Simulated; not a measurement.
# Mn2Lu4Se8, a composed functional: a self-consistent calculation at fixed positions

Program: an electronic-structure code (development build), plane waves with its own PAW datasets. The cell is a known structure type with other elements put in, at an estimated volume. It was generated, and needn't be a real material.

## Input

Lengths are in Å, energies in eV and positions fractional. Keys for the starting density, mixing and convergence are left out.

```yaml
crystal:
  lattice:
    - [0.0, 5.640071, 5.640071]
    - [5.640071, 0.0, 5.640071]
    - [5.640071, 5.640071, 0.0]
  atoms:
    - { symbol: Mn, position: [0.0, 0.0, 0.0] }
    - { symbol: Mn, position: [0.25, 0.25, 0.25] }
    - { symbol: Lu, position: [0.625, 0.625, 0.625] }
    - { symbol: Lu, position: [0.125, 0.625, 0.625] }
    - { symbol: Lu, position: [0.625, 0.625, 0.125] }
    - { symbol: Lu, position: [0.625, 0.125, 0.625] }
    - { symbol: Se, position: [0.373, 0.373, 0.373] }
    - { symbol: Se, position: [0.369, 0.877, 0.877] }
    - { symbol: Se, position: [0.373, 0.373, 0.881] }
    - { symbol: Se, position: [0.877, 0.369, 0.877] }
    - { symbol: Se, position: [0.881, 0.373, 0.373] }
    - { symbol: Se, position: [0.877, 0.877, 0.877] }
    - { symbol: Se, position: [0.373, 0.881, 0.373] }
    - { symbol: Se, position: [0.877, 0.877, 0.369] }
kpoints:
  mp_grid: { grid: [3, 3, 3], shift: [0.0, 0.0, 0.0] }
magnetization:
  spin_polarized: false
scf:
  occupations: { method: fermi_dirac, width: 0.0657 }
  lower_state_search: "off"
hamiltonian:
  pseudopotentials: { kind: paw }
  xc:
    exchange: { pbe: { weight: 1.0, kappa: 0.671, mu: 0.1895 } }
    correlation: pbe
basis:
  ecutwfc: 420
```

## Result

- Free energy: -110152.6986 eV per cell, -7868.0499 eV per atom (its zero depends on the PAW datasets)
- Energy extrapolated to zero smearing: -110152.5331 eV per cell
- Valence electrons: 258
- k-points at the start of the run: 4
- Spin: not polarised

Electrons near each atom are the smooth valence density's integral over a sphere (radii in Å: Mn 1.40, Lu 1.40, Se 1.40). The spheres may overlap, only waves up to 11 Å⁻¹ are summed, and the values aren't ionic charges.

| Atom | Electrons |
|---|---|
| Mn 1 | 14.43 |
| Mn 2 | 14.43 |
| Lu 3 | 22.80 |
| Lu 4 | 22.80 |
| Lu 5 | 22.80 |
| Lu 6 | 22.80 |
| Se 7 | 15.08 |
| Se 8 | 15.08 |
| Se 9 | 15.08 |
| Se 10 | 15.08 |
| Se 11 | 15.08 |
| Se 12 | 15.08 |
| Se 13 | 15.08 |
| Se 14 | 15.08 |

Long-wave Fourier components of the smooth valence density, as its integral over the cell times exp(-iG·r), in electrons:

| h k l | d, Å | Re | Im |
|---|---|---|---|
| 0 0 1 | 6.513 | -16.7 | 16.7 |
| 0 1 0 | 6.513 | -16.7 | 16.7 |
| 1 0 0 | 6.513 | -16.7 | 16.7 |
| 1 1 1 | 6.513 | -16.7 | -16.7 |
| 0 1 -1 | 3.988 | 23.8 | 0.00 |
| 1 0 -1 | 3.988 | 23.8 | 0.00 |
| 1 1 2 | 3.988 | 23.8 | 0.00 |
| 1 2 1 | 3.988 | 23.8 | 0.00 |
| 1 -1 0 | 3.988 | 23.8 | 0.00 |
| 2 1 1 | 3.988 | 23.8 | 0.00 |
| 0 1 2 | 3.401 | 37.4 | 37.4 |
| 0 2 1 | 3.401 | 37.4 | 37.4 |
| 1 0 2 | 3.401 | 37.4 | 37.4 |
| 1 2 2 | 3.401 | 37.4 | -37.4 |

This state isn't known to be the ground state.
